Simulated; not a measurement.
# In8V2Lu2, PBE: a self-consistent calculation at fixed positions

Program: an electronic-structure code (development build), plane waves with its own PAW datasets. The cell is a known structure type with other elements put in, at an estimated volume. It was generated, and needn't be a real material.

## Input

Lengths are in Å, energies in eV and positions fractional. Keys for the starting density, mixing and convergence are left out.

```yaml
crystal:
  lattice:
    - [4.377243, 0.0, 0.0]
    - [2.188621, -8.14886, 0.0]
    - [0.0, 0.0, -7.40143]
  atoms:
    - { symbol: In, position: [0.5, 0.0, 0.0] }
    - { symbol: In, position: [0.5, 0.0, 0.5] }
    - { symbol: V, position: [0.77375, 0.4525, 0.75] }
    - { symbol: V, position: [0.22625, 0.5475, 0.25] }
    - { symbol: In, position: [0.31762, 0.36476, 0.95174] }
    - { symbol: In, position: [0.68238, 0.63524, 0.45174] }
    - { symbol: In, position: [0.68238, 0.63524, 0.04826] }
    - { symbol: In, position: [0.31762, 0.36476, 0.54826] }
    - { symbol: Lu, position: [0.12919, 0.74162, 0.75] }
    - { symbol: Lu, position: [0.87081, 0.25838, 0.25] }
    - { symbol: In, position: [0.93584, 0.12832, 0.75] }
    - { symbol: In, position: [0.06416, 0.87168, 0.25] }
kpoints:
  mp_grid: { grid: [4, 3, 3], shift: [0.5, 0.5, 0.0] }
magnetization:
  spin_polarized: false
scf:
  occupations: { method: fermi_dirac }
  lower_state_search: "off"
hamiltonian:
  pseudopotentials: { kind: paw }
  xc: pbe
basis:
  ecutwfc: 420
```

## Result

- Free energy: -80071.2450 eV per cell, -6672.6038 eV per atom (its zero depends on the PAW datasets)
- Energy extrapolated to zero smearing: -80071.0212 eV per cell
- Valence electrons: 180
- k-points at the start of the run: 12
- Spin: not polarised

Electrons near each atom are the smooth valence density's integral over a sphere (radii in Å: In 1.40, V 1.40, Lu 1.40). The spheres may overlap, only waves up to 11 Å⁻¹ are summed, and the values aren't ionic charges.

| Atom | Electrons |
|---|---|
| In 1 | 11.48 |
| In 2 | 11.48 |
| V 3 | 12.25 |
| V 4 | 12.25 |
| In 5 | 11.69 |
| In 6 | 11.69 |
| In 7 | 11.69 |
| In 8 | 11.69 |
| Lu 9 | 22.77 |
| Lu 10 | 22.77 |
| In 11 | 11.58 |
| In 12 | 11.58 |

Long-wave Fourier components of the smooth valence density, as its integral over the cell times exp(-iG·r), in electrons:

| h k l | d, Å | Re | Im |
|---|---|---|---|
| 0 1 0 | 8.149 | -16.9 | 0.00 |
| 0 1 1 | 5.479 | -11.7 | 0.00 |
| 0 1 -1 | 5.479 | 11.7 | 0.00 |
| 1 0 0 | 4.227 | 13.4 | 0.00 |
| 1 1 0 | 4.227 | 13.4 | 0.00 |
| 0 2 0 | 4.074 | -9.67 | 0.00 |
| 0 0 2 | 3.701 | -28.2 | 0.00 |
| 1 0 1 | 3.671 | 11.3 | 0.00 |
| 1 0 -1 | 3.671 | -11.3 | 0.00 |
| 1 1 1 | 3.671 | -11.3 | 0.00 |
| 1 1 -1 | 3.671 | 11.3 | 0.00 |
| 0 2 1 | 3.569 | 0.54 | 0.00 |
| 0 2 -1 | 3.569 | -0.54 | 0.00 |
| 1 2 0 | 3.409 | -14.4 | 0.00 |

This state isn't known to be the ground state.
